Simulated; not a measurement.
# SiCl2, PBE: a self-consistent calculation at fixed positions

Program: an electronic-structure code (development build), plane waves with its own PAW datasets. The system is an isolated atom, molecule or cluster in a periodic box.

## Input

Lengths are in Å, energies in eV and positions fractional. Keys for the starting density, mixing and convergence are left out.

```yaml
crystal:
  lattice:
    - [15.966082, 0.0, 0.0]
    - [0.0, 15.966082, 0.0]
    - [0.0, 0.0, 15.966082]
  atoms:
    - { symbol: Si, position: [0.5, 0.5, 0.5] }
    - { symbol: Cl, position: [0.5, 0.5, 0.63498325] }
    - { symbol: Cl, position: [0.5, 0.5, 0.36501675] }
kpoints:
  mp_grid: { grid: [1, 1, 1], shift: [0.0, 0.0, 0.0] }
magnetization:
  spin_polarized: false
scf:
  occupations: { method: fermi_dirac, width: 0.0935 }
  lower_state_search: "off"
hamiltonian:
  pseudopotentials: { kind: paw }
  xc: pbe
basis:
  ecutwfc: 420
```

## Result

- Free energy: -2794.8261 eV per cell, -931.6087 eV per atom (its zero depends on the PAW datasets)
- Energy extrapolated to zero smearing: -2794.8259 eV per cell
- Valence electrons: 18
- k-points at the start of the run: 1
- Spin: not polarised

Electrons near each atom are the smooth valence density's integral over a sphere (radii in Å: Si 1.40, Cl 1.28). The spheres may overlap, only waves up to 11 Å⁻¹ are summed, and the values aren't ionic charges.

| Atom | Electrons |
|---|---|
| Si 1 | 3.10 |
| Cl 2 | 6.21 |
| Cl 3 | 6.21 |

Long-wave Fourier components of the smooth valence density, as its integral over the cell times exp(-iG·r), in electrons:

| h k l | d, Å | Re | Im |
|---|---|---|---|
| 0 0 1 | 15.966 | -12.7 | 0.00 |
| 0 1 0 | 15.966 | -17.5 | 0.00 |
| 1 0 0 | 15.966 | -17.5 | 0.00 |
| 0 1 1 | 11.290 | 12.3 | 0.00 |
| 0 1 -1 | 11.290 | 12.3 | 0.00 |
| 1 0 1 | 11.290 | 12.3 | 0.00 |
| 1 0 -1 | 11.290 | 12.3 | 0.00 |
| 1 1 0 | 11.290 | 16.9 | 0.00 |
| 1 -1 0 | 11.290 | 16.9 | 0.00 |
| 1 1 1 | 9.218 | -11.9 | 0.00 |
| 1 1 -1 | 9.218 | -11.9 | 0.00 |
| 1 -1 1 | 9.218 | -11.9 | 0.00 |
| 1 -1 -1 | 9.218 | -11.9 | 0.00 |
| 0 0 2 | 7.983 | 1.37 | 0.00 |

This state isn't known to be the ground state.
